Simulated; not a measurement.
# CoHoO3, PBE0: a self-consistent calculation at fixed positions

Program: an electronic-structure code (development build), plane waves with its own PAW datasets. The cell is a known structure type with other elements put in, at an estimated volume. It was generated, and needn't be a real material.

## Input

Lengths are in Å, energies in eV and positions fractional. Keys for the starting density, mixing and convergence are left out.

```yaml
crystal:
  lattice:
    - [3.669043, 0.0, 0.0]
    - [0.0, 3.669043, 0.0]
    - [0.0, 0.0, 3.669043]
  atoms:
    - { symbol: Co, position: [0.5, 0.5, 0.5] }
    - { symbol: Ho, position: [0.0, 0.0, 0.0] }
    - { symbol: O, position: [0.5, 0.5, 0.0] }
    - { symbol: O, position: [0.0, 0.5, 0.5] }
    - { symbol: O, position: [0.5, 0.0, 0.5] }
kpoints:
  mp_grid: { grid: [3, 3, 3], shift: [0, 0, 0] }
magnetization:
  spin_polarized: false
scf:
  occupations: { method: fermi_dirac, width: 0.1005 }
hamiltonian:
  pseudopotentials: { kind: paw }
  xc: pbe0
basis:
  ecutwfc: 420
```

## Result

The hybrid ran on the mesh above. Its free energy and density were then corrected to a 5×5×5 mesh, by adding the change that a PBE run showed between the two meshes.

- Free energy: -18142.7797 eV per cell, -3628.5559 eV per atom (its zero depends on the PAW datasets)
- Valence electrons: 56
- Spin: not polarised

Electrons near each atom are the smooth valence density's integral over a sphere (radii in Å: Co 1.39, Ho 1.40, O 0.95). The spheres may overlap, only waves up to 11 Å⁻¹ are summed, and the values aren't ionic charges.

| Atom | Electrons |
|---|---|
| Co 1 | 18.74 |
| Ho 2 | 18.59 |
| O 3 | 5.84 |
| O 4 | 5.84 |
| O 5 | 5.83 |

Long-wave Fourier components of the smooth valence density, as its integral over the cell times exp(-iG·r), in electrons:

| h k l | d, Å | Re | Im |
|---|---|---|---|
| 0 0 1 | 3.669 | -3.44 | 0.00 |
| 0 1 0 | 3.669 | -3.45 | 0.00 |
| 1 0 0 | 3.669 | -3.44 | 0.00 |
| 0 1 1 | 2.594 | 19.4 | 0.00 |
| 0 1 -1 | 2.594 | 19.4 | 0.00 |
| 1 0 1 | 2.594 | 19.4 | 0.00 |
| 1 0 -1 | 2.594 | 19.4 | 0.00 |
| 1 1 0 | 2.594 | 19.4 | 0.00 |
| 1 -1 0 | 2.594 | 19.4 | 0.00 |
| 1 1 1 | 2.118 | 9.81 | 0.00 |
| 1 1 -1 | 2.118 | 9.81 | 0.00 |
| 1 -1 1 | 2.118 | 9.81 | 0.00 |
| 1 -1 -1 | 2.118 | 9.81 | 0.00 |
| 0 0 2 | 1.835 | 25.1 | 0.00 |

This state isn't known to be the ground state.
